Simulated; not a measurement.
# Mn2As2ZnP, a composed functional: a self-consistent calculation at fixed positions

Program: an electronic-structure code (development build), plane waves with its own PAW datasets. The cell is a crystal's, with a point defect. It was generated, and needn't be a real material.

## Input

Lengths are in Å, energies in eV and positions fractional. Keys for the starting density, mixing and convergence are left out.

```yaml
crystal:
  lattice:
    - [4.366168, -0.103785, -0.064689]
    - [-2.272964, 3.866106, 0.137847]
    - [-0.103718, 0.195321, 7.24127]
  atoms:
    - { symbol: Mn, position: [0.321547, 0.66222, 0.358553] }
    - { symbol: Mn, position: [0.690446, 0.311661, 0.625541] }
    - { symbol: As, position: [0.344807, 0.68805, 0.756518] }
    - { symbol: As, position: [0.678626, 0.330127, 0.241272] }
    - { symbol: Zn, position: [0.986962, 0.966688, 0.019511] }
    - { symbol: P, position: [0.09127, 0.068446, 0.498629] }
kpoints:
  mp_grid: { grid: [5, 5, 3], shift: [0.5, 0.5, 0.5] }
magnetization:
  spin_polarized: false
scf:
  occupations: { method: fermi_dirac }
  lower_state_search: "off"
hamiltonian:
  pseudopotentials: { kind: paw }
  xc: { exchange: rpbe, correlation: pbe }
total_charge: -1
basis:
  ecutwfc: 420
```

## Result

- Free energy: -21601.8906 eV per cell, -3600.3151 eV per atom (its zero depends on the PAW datasets)
- Energy extrapolated to zero smearing: -21601.7250 eV per cell
- Valence electrons: 78
- k-points at the start of the run: 38
- Spin: not polarised

Electrons near each atom are the smooth valence density's integral over a sphere (radii in Å: Mn 1.40, As 1.40, Zn 1.40, P 1.39). The spheres may overlap, only waves up to 11 Å⁻¹ are summed, and the values aren't ionic charges.

| Atom | Electrons |
|---|---|
| Mn 1 | 14.36 |
| Mn 2 | 14.40 |
| As 3 | 13.97 |
| As 4 | 14.01 |
| Zn 5 | 10.93 |
| P 6 | 4.46 |

Long-wave Fourier components of the smooth valence density, as its integral over the cell times exp(-iG·r), in electrons:

| h k l | d, Å | Re | Im |
|---|---|---|---|
| 0 0 1 | 7.231 | -10.5 | -2.31 |
| 1 -1 0 | 3.862 | -16.0 | 0.43 |
| 0 1 0 | 3.807 | -8.90 | 0.51 |
| 1 0 0 | 3.711 | -9.14 | 0.53 |
| 0 0 2 | 3.615 | -13.3 | -2.74 |
| 1 -1 -1 | 3.482 | 20.9 | 0.46 |
| 0 1 1 | 3.446 | 8.36 | 5.67 |
| 1 -1 1 | 3.336 | 10.3 | -3.27 |
| 1 0 1 | 3.306 | 15.8 | -0.55 |
| 1 0 -1 | 3.298 | 8.79 | 2.73 |
| 0 1 -1 | 3.297 | 17.2 | 2.30 |
| 1 -1 -2 | 2.710 | 37.0 | -3.20 |
| 0 1 2 | 2.695 | -0.57 | -4.14 |
| 1 0 2 | 2.594 | 36.9 | -1.30 |

This state isn't known to be the ground state.
